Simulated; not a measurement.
# AlH6, r2SCAN: a self-consistent calculation at fixed positions

Program: an electronic-structure code (development build), plane waves with its own PAW datasets. The system is an isolated atom, molecule or cluster in a periodic box.

## Input

Lengths are in Å, energies in eV and positions fractional. Keys for the starting density, mixing and convergence are left out.

```yaml
crystal:
  lattice:
    - [14.699338, 0.0, 0.0]
    - [0.0, 14.699338, 0.0]
    - [0.0, 0.0, 14.699338]
  atoms:
    - { symbol: Al, position: [0.5, 0.5, 0.5] }
    - { symbol: H, position: [0.605601217, 0.5, 0.5] }
    - { symbol: H, position: [0.5, 0.605601217, 0.5] }
    - { symbol: H, position: [0.394398783, 0.5, 0.5] }
    - { symbol: H, position: [0.5, 0.394398783, 0.5] }
    - { symbol: H, position: [0.5, 0.5, 0.605601217] }
    - { symbol: H, position: [0.5, 0.5, 0.394398783] }
kpoints:
  mp_grid: { grid: [1, 1, 1], shift: [0.0, 0.0, 0.0] }
magnetization:
  spin_polarized: false
scf:
  occupations: { method: fermi_dirac }
  lower_state_search: "off"
hamiltonian:
  pseudopotentials: { kind: paw }
  xc: r2scan
basis:
  ecutwfc: 500
```

## Result

- Free energy: -627.7373 eV per cell, -89.6768 eV per atom (its zero depends on the PAW datasets)
- Energy extrapolated to zero smearing: -627.6249 eV per cell
- Valence electrons: 9
- k-points at the start of the run: 1
- Spin: not polarised

Electrons near each atom are the smooth valence density's integral over a sphere (radii in Å: Al 1.40, H 0.66). The spheres may overlap, only waves up to 11 Å⁻¹ are summed, and the values aren't ionic charges.

| Atom | Electrons |
|---|---|
| Al 1 | 3.28 |
| H 2 | 0.61 |
| H 3 | 0.61 |
| H 4 | 0.61 |
| H 5 | 0.61 |
| H 6 | 0.61 |
| H 7 | 0.61 |

Long-wave Fourier components of the smooth valence density, as its integral over the cell times exp(-iG·r), in electrons:

| h k l | d, Å | Re | Im |
|---|---|---|---|
| 0 0 1 | 14.699 | -8.27 | 0.00 |
| 0 1 0 | 14.699 | -8.27 | 0.00 |
| 1 0 0 | 14.699 | -8.27 | 0.00 |
| 0 1 1 | 10.394 | 7.58 | 0.00 |
| 0 1 -1 | 10.394 | 7.58 | 0.00 |
| 1 0 1 | 10.394 | 7.58 | 0.00 |
| 1 0 -1 | 10.394 | 7.58 | 0.00 |
| 1 1 0 | 10.394 | 7.58 | 0.00 |
| 1 -1 0 | 10.394 | 7.58 | 0.00 |
| 1 1 1 | 8.487 | -6.92 | 0.00 |
| 1 1 -1 | 8.487 | -6.92 | 0.00 |
| 1 -1 1 | 8.487 | -6.92 | 0.00 |
| 1 -1 -1 | 8.487 | -6.92 | 0.00 |
| 0 0 2 | 7.350 | 6.45 | 0.00 |

This state isn't known to be the ground state.
